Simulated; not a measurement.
# H4Te8, a composed functional: a self-consistent calculation at fixed positions

Program: an electronic-structure code (development build), plane waves with its own PAW datasets. The cell is a known structure type with other elements put in, at an estimated volume. It was generated, and needn't be a real material.

## Input

Lengths are in Å, energies in eV and positions fractional. Keys for the starting density, mixing and convergence are left out.

```yaml
crystal:
  lattice:
    - [6.125967, 0.0, 0.0]
    - [0.0, 3.409166, 0.0]
    - [0.0, 0.0, 13.720527]
  atoms:
    - { symbol: H, position: [0.5414, 0.0, 0.9851] }
    - { symbol: H, position: [0.4586, 0.5, 0.4851] }
    - { symbol: H, position: [0.9005, 0.5, 0.0] }
    - { symbol: H, position: [0.0995, 0.0, 0.5] }
    - { symbol: Te, position: [0.2941, 0.5, 0.0965] }
    - { symbol: Te, position: [0.7059, 0.0, 0.5965] }
    - { symbol: Te, position: [0.3559, 0.0, 0.3449] }
    - { symbol: Te, position: [0.6441, 0.5, 0.8449] }
    - { symbol: Te, position: [0.8517, 0.5, 0.3893] }
    - { symbol: Te, position: [0.1483, 0.0, 0.8893] }
    - { symbol: Te, position: [0.8002, 0.0, 0.14] }
    - { symbol: Te, position: [0.1998, 0.5, 0.64] }
kpoints:
  mp_grid: { grid: [3, 5, 2], shift: [0.5, 0.5, 0.5] }
magnetization:
  spin_polarized: false
scf:
  occupations: { method: cold, width: 0.0101 }
  lower_state_search: "off"
hamiltonian:
  pseudopotentials: { kind: paw }
  xc:
    exchange: { pbe: { weight: 1.0, kappa: 0.875, mu: 0.2152 } }
    correlation: lda
basis:
  ecutwfc: 420
```

## Result

- Free energy: -56349.1651 eV per cell, -4695.7638 eV per atom (its zero depends on the PAW datasets)
- Energy extrapolated to zero smearing: -56349.1648 eV per cell
- Valence electrons: 132
- k-points at the start of the run: 6
- Spin: not polarised

Electrons near each atom are the smooth valence density's integral over a sphere (radii in Å: H 0.66, Te 1.40). The spheres may overlap, only waves up to 11 Å⁻¹ are summed, and the values aren't ionic charges.

| Atom | Electrons |
|---|---|
| H 1 | 0.51 |
| H 2 | 0.51 |
| H 3 | 0.51 |
| H 4 | 0.51 |
| Te 5 | 13.89 |
| Te 6 | 13.89 |
| Te 7 | 13.86 |
| Te 8 | 13.86 |
| Te 9 | 13.88 |
| Te 10 | 13.88 |
| Te 11 | 13.87 |
| Te 12 | 13.87 |

Long-wave Fourier components of the smooth valence density, as its integral over the cell times exp(-iG·r), in electrons:

| h k l | d, Å | Re | Im |
|---|---|---|---|
| 0 0 2 | 6.860 | 2.92 | 0.18 |
| 1 0 0 | 6.126 | 0.15 | 0.00 |
| 1 0 1 | 5.594 | 1.23 | -8.07 |
| 1 0 -1 | 5.594 | -1.23 | -8.07 |
| 1 0 2 | 4.569 | 4.20 | -1.17 |
| 1 0 -2 | 4.569 | 4.20 | 1.17 |
| 1 0 3 | 3.665 | 1.04 | -19.7 |
| 1 0 -3 | 3.665 | -1.04 | -19.7 |
| 0 0 4 | 3.430 | -66.5 | -12.4 |
| 0 1 1 | 3.309 | 0.44 | -7.77 |
| 0 1 -1 | 3.309 | 0.44 | 7.77 |
| 2 0 0 | 3.063 | -40.0 | 0.00 |
| 1 0 4 | 2.993 | -3.69 | 16.8 |
| 1 0 -4 | 2.993 | -3.69 | -16.8 |

This state isn't known to be the ground state.
